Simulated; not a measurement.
# K4Ag2P2, r2SCAN: a self-consistent calculation at fixed positions

Program: an electronic-structure code (development build), plane waves with its own PAW datasets. The cell is a known structure type with other elements put in, at an estimated volume. It was generated, and needn't be a real material.

## Input

Lengths are in Å, energies in eV and positions fractional. Keys for the starting density, mixing and convergence are left out.

```yaml
crystal:
  lattice:
    - [5.008465, 3.958786, 0.0]
    - [5.008465, -3.958786, 0.0]
    - [0.0, 0.0, -6.018155]
  atoms:
    - { symbol: K, position: [0.6873, 0.9699, 0.753] }
    - { symbol: K, position: [0.3127, 0.0301, 0.253] }
    - { symbol: K, position: [0.9699, 0.6873, 0.247] }
    - { symbol: K, position: [0.0301, 0.3127, 0.747] }
    - { symbol: Ag, position: [0.4982, 0.4982, 0.0] }
    - { symbol: Ag, position: [0.5018, 0.5018, 0.5] }
    - { symbol: P, position: [0.2419, 0.7581, 0.75] }
    - { symbol: P, position: [0.7581, 0.2419, 0.25] }
kpoints:
  mp_grid: { grid: [3, 3, 3], shift: [0.0, 0.0, 0.0] }
magnetization:
  spin_polarized: false
scf:
  occupations: { method: gaussian, width: 0.0658 }
  lower_state_search: "off"
hamiltonian:
  pseudopotentials: { kind: paw }
  xc: r2scan
basis:
  ecutwfc: 500
```

## Result

- Free energy: -22899.5757 eV per cell, -2862.4470 eV per atom (its zero depends on the PAW datasets)
- Energy extrapolated to zero smearing: -22899.5757 eV per cell
- Valence electrons: 84
- k-points at the start of the run: 8
- Spin: not polarised

Electrons near each atom are the smooth valence density's integral over a sphere (radii in Å: K 1.40, Ag 1.40, P 1.39). The spheres may overlap, only waves up to 11 Å⁻¹ are summed, and the values aren't ionic charges.

| Atom | Electrons |
|---|---|
| K 1 | 7.83 |
| K 2 | 7.83 |
| K 3 | 7.83 |
| K 4 | 7.83 |
| Ag 5 | 18.08 |
| Ag 6 | 18.08 |
| P 7 | 4.36 |
| P 8 | 4.36 |

Long-wave Fourier components of the smooth valence density, as the integral over the cell of the density times exp(-iG·r), in electrons:

| h k l | d, Å | Re | Im |
|---|---|---|---|
| 0 1 0 | 6.212 | -24.8 | 0.00 |
| 1 0 0 | 6.212 | -24.8 | 0.00 |
| 1 1 0 | 5.008 | 24.7 | 0.00 |
| 1 0 1 | 4.322 | -2.96 | -0.08 |
| 1 0 -1 | 4.322 | 2.96 | -0.08 |
| 0 1 1 | 4.322 | 2.96 | -0.08 |
| 0 1 -1 | 4.322 | -2.96 | -0.08 |
| 1 -1 0 | 3.959 | 18.6 | 0.00 |
| 1 1 1 | 3.850 | 0.00 | 1.04 |
| 1 1 -1 | 3.850 | 0.00 | 1.04 |
| 1 -1 1 | 3.307 | -20.9 | 0.00 |
| 1 -1 -1 | 3.307 | 20.9 | 0.00 |
| 0 2 0 | 3.106 | 24.5 | 0.00 |
| 2 0 0 | 3.106 | 24.5 | 0.00 |

This state isn't known to be the ground state.
